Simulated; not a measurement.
# Tl2H2As2Se6, PBE: a self-consistent calculation at fixed positions

Program: an electronic-structure code (development build), plane waves with its own PAW datasets. The cell is a known structure type with other elements put in, at an estimated volume. It was generated, and needn't be a real material.

## Input

Lengths are in Å, energies in eV and positions fractional. Keys for the starting density, mixing and convergence are left out.

```yaml
crystal:
  lattice:
    - [5.904369, 3.457483, 0.0]
    - [5.904369, -3.457483, 0.0]
    - [-1.868409, -3.457483, -6.940604]
  atoms:
    - { symbol: Tl, position: [0.0527, 0.28499, 0.76771] }
    - { symbol: Tl, position: [0.9473, 0.71501, 0.23229] }
    - { symbol: H, position: [0.2386, 0.7614, 0.0] }
    - { symbol: H, position: [0.7614, 0.2386, 0.0] }
    - { symbol: As, position: [0.3787, 0.0303, 0.3484] }
    - { symbol: As, position: [0.6213, 0.9697, 0.6516] }
    - { symbol: Se, position: [0.42261, 0.2355, 0.18711] }
    - { symbol: Se, position: [0.57739, 0.7645, 0.81289] }
    - { symbol: Se, position: [0.99352, 0.80697, 0.67271] }
    - { symbol: Se, position: [0.52032, 0.67919, 0.32729] }
    - { symbol: Se, position: [0.00648, 0.19303, 0.32729] }
    - { symbol: Se, position: [0.47968, 0.32081, 0.67271] }
kpoints:
  mp_grid: { grid: [4, 3, 3], shift: [0.0, 0.0, 0.0] }
magnetization:
  spin_polarized: false
scf:
  occupations: { method: tetrahedron }
  lower_state_search: "off"
hamiltonian:
  pseudopotentials: { kind: paw }
  xc: pbe
basis:
  ecutwfc: 420
```

## Result

- Free energy: -65441.7716 eV per cell, -5453.4810 eV per atom (its zero depends on the PAW datasets)
- Valence electrons: 154
- k-points at the start of the run: 19
- Spin: not polarised

Electrons near each atom are the smooth valence density's integral over a sphere (radii in Å: Tl 1.40, H 0.66, As 1.40, Se 1.40). The spheres may overlap, only waves up to 11 Å⁻¹ are summed, and the values aren't ionic charges.

| Atom | Electrons |
|---|---|
| Tl 1 | 11.13 |
| Tl 2 | 11.13 |
| H 3 | 0.43 |
| H 4 | 0.43 |
| As 5 | 15.22 |
| As 6 | 15.22 |
| Se 7 | 15.23 |
| Se 8 | 15.23 |
| Se 9 | 15.09 |
| Se 10 | 15.09 |
| Se 11 | 15.09 |
| Se 12 | 15.09 |

Long-wave Fourier components of the smooth valence density, as its integral over the cell times exp(-iG·r), in electrons:

| h k l | d, Å | Re | Im |
|---|---|---|---|
| 0 0 1 | 6.941 | -27.7 | 0.00 |
| 0 1 0 | 5.725 | 21.5 | 0.00 |
| 1 0 -1 | 5.725 | 21.5 | 0.00 |
| 1 1 0 | 5.701 | -29.2 | 0.00 |
| 0 1 1 | 5.193 | -23.3 | 0.00 |
| 1 0 0 | 5.193 | -23.3 | 0.00 |
| 1 1 -1 | 5.104 | 17.8 | 0.00 |
| 1 1 1 | 3.933 | -19.2 | 0.00 |
| 1 0 -2 | 3.909 | -1.14 | 0.00 |
| 0 1 -1 | 3.909 | -1.14 | 0.00 |
| 0 0 2 | 3.470 | -64.7 | 0.00 |
| 1 -1 -1 | 3.458 | 12.5 | 0.00 |
| 0 1 2 | 3.427 | -12.8 | 0.00 |
| 1 0 1 | 3.427 | -12.8 | 0.00 |

This state isn't known to be the ground state.
